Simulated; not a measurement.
# Na2Sc2O4, a composed functional: a self-consistent calculation at fixed positions

Program: an electronic-structure code (development build), plane waves with its own PAW datasets. The cell is strained, with displaced atoms. It was generated, and needn't be a real material.

## Input

Lengths are in Å, energies in eV and positions fractional. Keys for the starting density, mixing and convergence are left out.

```yaml
crystal:
  lattice:
    - [4.971468, 2.86482, -0.030251]
    - [-1.535046, 2.65332, -0.019237]
    - [1.647723, 0.911446, 5.346861]
  atoms:
    - { symbol: Na, position: [0.996837, 0.497358, 0.497001] }
    - { symbol: Na, position: [0.493876, 0.991038, 0.502508] }
    - { symbol: Sc, position: [0.012047, 0.009753, 0.020248] }
    - { symbol: Sc, position: [0.495429, 0.499721, 0.012024] }
    - { symbol: O, position: [0.243841, 0.490175, 0.772179] }
    - { symbol: O, position: [0.734986, 0.007816, 0.788804] }
    - { symbol: O, position: [0.234617, 0.975976, 0.197063] }
    - { symbol: O, position: [0.767417, 0.518009, 0.209655] }
kpoints:
  mp_grid: { grid: [4, 6, 4], shift: [0.0, 0.0, 0.0] }
magnetization:
  spin_polarized: false
scf:
  occupations: { method: fermi_dirac }
  lower_state_search: "off"
hamiltonian:
  pseudopotentials: { kind: paw }
  xc: { exchange: r2scan, correlation: pbesol }
basis:
  ecutwfc: 500
```

## Result

- Free energy: -9562.7145 eV per cell, -1195.3393 eV per atom (its zero depends on the PAW datasets)
- Energy extrapolated to zero smearing: -9562.7145 eV per cell
- Valence electrons: 64
- k-points at the start of the run: 52
- Spin: not polarised

Electrons near each atom are the smooth valence density's integral over a sphere (radii in Å: Na 1.40, Sc 1.40, O 0.95). The spheres may overlap, only waves up to 11 Å⁻¹ are summed, and the values aren't ionic charges.

| Atom | Electrons |
|---|---|
| Na 1 | 8.49 |
| Na 2 | 8.49 |
| Sc 3 | 10.19 |
| Sc 4 | 9.80 |
| O 5 | 5.73 |
| O 6 | 5.72 |
| O 7 | 5.85 |
| O 8 | 5.77 |

Long-wave Fourier components of the smooth valence density, as the integral over the cell of the density times exp(-iG·r), in electrons:

| h k l | d, Å | Re | Im |
|---|---|---|---|
| 1 0 0 | 5.422 | 0.87 | -1.04 |
| 0 0 1 | 5.356 | 7.02 | -1.39 |
| 1 0 1 | 4.645 | 0.40 | -2.67 |
| 1 0 -1 | 3.308 | -0.01 | 1.39 |
| 0 1 0 | 3.065 | -0.02 | 0.59 |
| 2 0 1 | 2.819 | -4.27 | -3.08 |
| 1 0 2 | 2.791 | -2.27 | -1.53 |
| 2 0 0 | 2.711 | 7.25 | -0.85 |
| 0 0 2 | 2.678 | 9.05 | -3.81 |
| 0 1 -1 | 2.675 | -0.75 | -0.32 |
| 1 1 0 | 2.671 | -1.95 | -1.27 |
| 1 -1 0 | 2.666 | -2.15 | 0.09 |
| 0 1 1 | 2.646 | 2.22 | -0.42 |
| 1 -1 1 | 2.569 | 7.36 | -2.21 |

This state isn't known to be the ground state.
